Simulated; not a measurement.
# Cr2F6, r2SCAN +U: a self-consistent calculation at fixed positions

Program: an electronic-structure code (development build), plane waves with its own PAW datasets. The cell matches entry 2102654 of the Crystallography Open Database, at 1.013 times its volume per atom.

## Input

Lengths are in Å, energies in eV and positions fractional. Keys for the starting density, mixing and convergence are left out.

```yaml
crystal:
  lattice:
    - [2.44030716, 1.40891292, 4.43031782]
    - [-2.44030716, 1.40891292, 4.43031782]
    - [0.0, -2.81782584, 4.43031782]
  atoms:
    - { symbol: Cr, position: [0.0, 0.0, 0.0] }
    - { symbol: Cr, position: [0.5, 0.5, 0.5] }
    - { symbol: F, position: [0.8838, 0.6162, 0.25] }
    - { symbol: F, position: [0.25, 0.8838, 0.6162] }
    - { symbol: F, position: [0.6162, 0.25, 0.8838] }
    - { symbol: F, position: [0.1162, 0.3838, 0.75] }
    - { symbol: F, position: [0.75, 0.1162, 0.3838] }
    - { symbol: F, position: [0.3838, 0.75, 0.1162] }
kpoints:
  mp_grid: { grid: [5, 5, 5], shift: [0.0, 0.0, 0.0] }
magnetization:
  spin_polarized: true
scf:
  occupations: { method: fermi_dirac }
hamiltonian:
  pseudopotentials: { kind: paw }
  xc: r2scan
  hubbard:
    projectors: all-electron-ortho-atomic
    sites: [{ species: Cr, l: d, u: 5.39, j: 0.82 }]
basis:
  ecutwfc: 500
```

## Result

- Free energy: -11627.6716 eV per cell, -1453.4590 eV per atom (its zero depends on the PAW datasets)
- Energy extrapolated to zero smearing: -11627.6716 eV per cell
- Valence electrons: 70
- k-points at the start of the run: 63 (the crystal's symmetry wasn't imposed)
- Spin: collinear
- Total spin moment of the cell: about 0.0 μB

Electrons near each atom are the smooth valence density's integral over a sphere (radii in Å: Cr 1.40, F 0.96). The spheres may overlap, only waves up to 11 Å⁻¹ are summed, and the values aren't ionic charges. The spin moments are the program's own, from other spheres that don't overlap.

| Atom | Electrons | Spin moment, μB |
|---|---|---|
| Cr 1 | 14.13 | -2.39 |
| Cr 2 | 14.13 | 2.39 |
| F 3 | 6.81 | 0.00 |
| F 4 | 6.81 | 0.00 |
| F 5 | 6.81 | 0.00 |
| F 6 | 6.81 | 0.00 |
| F 7 | 6.81 | 0.00 |
| F 8 | 6.81 | 0.00 |

Long-wave Fourier components of the smooth valence density, as its integral over the cell times exp(-iG·r), in electrons:

| h k l | d, Å | Re | Im |
|---|---|---|---|
| 1 1 0 | 3.567 | 23.9 | 0.00 |
| 0 1 1 | 3.567 | 23.9 | 0.00 |
| 1 0 1 | 3.567 | 23.9 | 0.00 |
| 1 1 2 | 2.612 | 13.2 | 0.00 |
| 2 1 1 | 2.612 | 13.2 | 0.00 |
| 1 2 1 | 2.612 | 13.2 | 0.00 |
| 1 0 -1 | 2.440 | 1.93 | 0.00 |
| 0 1 -1 | 2.440 | 1.93 | 0.00 |
| 1 -1 0 | 2.440 | 1.93 | 0.00 |
| 2 2 2 | 2.215 | -12.1 | 0.00 |
| 2 1 0 | 2.138 | -21.4 | 0.00 |
| 0 1 2 | 2.138 | 21.4 | 0.00 |
| 1 0 2 | 2.138 | -21.4 | 0.00 |
| 1 2 0 | 2.138 | 21.4 | 0.00 |

This state isn't known to be the ground state.
